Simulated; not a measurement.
# As2Ti2La2, LDA with spin-orbit coupling: a self-consistent calculation at fixed positions

Program: an electronic-structure code (development build), plane waves with its own PAW datasets. The cell is a known structure type with other elements put in, at an estimated volume. It was generated, and needn't be a real material.

## Input

Lengths are in Å, energies in eV and positions fractional. Keys for the starting density, mixing and convergence are left out.

```yaml
crystal:
  lattice:
    - [0.0, 4.22430253, 0.0]
    - [4.22430253, 0.0, 0.0]
    - [2.11215076, 2.11215076, -7.54159487]
  atoms:
    - { symbol: As, position: [0.0, 0.0, 0.0] }
    - { symbol: As, position: [0.75, 0.25, 0.5] }
    - { symbol: Ti, position: [0.16511, 0.16511, 0.66978], spin: 1, spin_axis: [0.26039, 0.26039, -0.92973] }
    - { symbol: Ti, position: [0.91511, 0.41511, 0.16978], spin: 1, spin_axis: [0.26039, 0.26039, -0.92973] }
    - { symbol: La, position: [0.5808, 0.5808, 0.8384] }
    - { symbol: La, position: [0.3308, 0.8308, 0.3384] }
kpoints:
  mp_grid: { grid: [5, 5, 3], shift: [0.0, 0.0, 0.5] }
magnetization:
  noncollinear: true
  spin_orbit: true
scf:
  occupations: { method: fermi_dirac }
hamiltonian:
  pseudopotentials: { kind: paw_fr }
  xc: lda
basis:
  ecutwfc: 420
```

## Result

- Free energy: -26614.6648 eV per cell, -4435.7775 eV per atom (its zero depends on the PAW datasets)
- Energy extrapolated to zero smearing: -26614.4989 eV per cell
- Valence electrons: 76
- k-points at the start of the run: 40
- Spin: spinor wavefunctions
- Total spin moment of the cell: about (0.1, 0.1, -0.4) μB

Electrons near each atom are the smooth valence density's integral over a sphere (radii in Å: As 1.40, Ti 1.40, La 1.40). The spheres may overlap, only waves up to 11 Å⁻¹ are summed, and the values aren't ionic charges. The spin moments are the program's own, under a smooth weight round each atom that overlaps its neighbours', so an atom can show some of a neighbour's spin and they needn't add up to the total.

| Atom | Electrons | Spin moment (x, y, z), μB |
|---|---|---|
| As 1 | 14.42 | 0.00, 0.00, -0.01 |
| As 2 | 14.42 | 0.00, 0.00, -0.01 |
| Ti 3 | 11.11 | 0.02, 0.02, -0.12 |
| Ti 4 | 11.11 | 0.02, 0.02, -0.12 |
| La 5 | 8.29 | 0.00, 0.00, -0.01 |
| La 6 | 8.29 | 0.00, 0.00, -0.01 |

Long-wave Fourier components of the smooth valence density, as its integral over the cell times exp(-iG·r), in electrons:

| h k l | d, Å | Re | Im |
|---|---|---|---|
| 0 1 0 | 4.068 | 6.33 | -15.8 |
| 1 0 0 | 4.068 | 15.8 | 6.33 |
| 0 1 1 | 4.068 | 6.33 | 15.8 |
| 1 0 1 | 4.068 | 15.8 | -6.33 |
| 0 0 2 | 3.771 | 8.89 | -4.60 |
| 0 1 -1 | 3.234 | -1.60 | 6.88 |
| 1 0 -1 | 3.234 | 6.88 | 1.60 |
| 0 1 2 | 3.234 | -1.60 | -6.88 |
| 1 0 2 | 3.234 | 6.88 | -1.60 |
| 1 1 0 | 2.777 | 16.3 | -17.8 |
| 1 -1 1 | 2.777 | 16.3 | 17.8 |
| 1 -1 -1 | 2.777 | 16.3 | -17.8 |
| 1 1 2 | 2.777 | 16.3 | 17.8 |
| 0 1 -2 | 2.455 | 20.6 | -6.76 |

This state isn't known to be the ground state.
